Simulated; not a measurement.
# MnPN4, HSE06: a self-consistent calculation at fixed positions

Program: an electronic-structure code (development build), plane waves with its own PAW datasets. The cell is a known structure type with other elements put in, at an estimated volume. It was generated, and needn't be a real material.

## Input

Lengths are in Å, energies in eV and positions fractional. Keys for the starting density, mixing and convergence are left out.

```yaml
crystal:
  lattice:
    - [-2.453895, 2.453895, 3.339321]
    - [2.453895, -2.453895, 3.339321]
    - [2.453895, 2.453895, -3.339321]
  atoms:
    - { symbol: Mn, position: [0.0, 0.0, 0.0], spin: 4.5 }
    - { symbol: P, position: [0.25, 0.75, 0.5] }
    - { symbol: "N", position: [0.368, 0.3899, 0.4979] }
    - { symbol: "N", position: [0.6101, 0.108, 0.9781] }
    - { symbol: "N", position: [0.892, 0.8701, 0.5021] }
    - { symbol: "N", position: [0.1299, 0.632, 0.0219] }
kpoints:
  mp_grid: { grid: [5, 5, 5], shift: [0, 0, 0] }
magnetization:
  spin_polarized: true
scf:
  occupations: { method: gaussian, width: 0.0698 }
hamiltonian:
  pseudopotentials: { kind: paw }
  xc: hse06
basis:
  ecutwfc: 420
```

## Result

- Free energy: -6181.5002 eV per cell, -1030.2500 eV per atom (its zero depends on the PAW datasets)
- Energy extrapolated to zero smearing: -6181.4996 eV per cell
- Valence electrons: 40
- k-points at the start of the run: 21
- Spin: collinear
- Total spin moment of the cell: about 0.0 μB

Electrons near each atom are the smooth valence density's integral over a sphere (radii in Å: Mn 1.40, P 1.39, N 1.02). The spheres may overlap, only waves up to 11 Å⁻¹ are summed, and the values aren't ionic charges. The spin moments are the program's own, from other spheres that don't overlap.

| Atom | Electrons | Spin moment, μB |
|---|---|---|
| Mn 1 | 15.00 | 3.13 |
| P 2 | 5.64 | 0.08 |
| N 3 | 4.64 | -0.73 |
| N 4 | 4.64 | -0.73 |
| N 5 | 4.64 | -0.73 |
| N 6 | 4.64 | -0.73 |

Long-wave Fourier components of the smooth valence density, as its integral over the cell times exp(-iG·r), in electrons:

| h k l | d, Å | Re | Im |
|---|---|---|---|
| 1 0 0 | 3.955 | 11.7 | -3.21 |
| 0 1 0 | 3.955 | 11.7 | 3.21 |
| 0 1 -1 | 3.955 | 11.7 | -3.21 |
| 1 0 -1 | 3.955 | 11.7 | 3.21 |
| 0 0 1 | 3.470 | 8.92 | 0.00 |
| 1 -1 0 | 3.470 | 8.92 | 0.00 |
| 1 1 -1 | 3.339 | 8.01 | 0.00 |
| 1 -1 1 | 2.454 | -0.85 | 0.00 |
| 1 -1 -1 | 2.454 | -0.85 | 0.00 |
| 0 2 -1 | 2.406 | 9.71 | -10.6 |
| 1 1 0 | 2.406 | 9.71 | 10.6 |
| 1 1 -2 | 2.406 | 9.71 | 10.6 |
| 2 0 -1 | 2.406 | 9.71 | -10.6 |
| 1 0 1 | 2.085 | 6.89 | 0.12 |

This state isn't known to be the ground state.
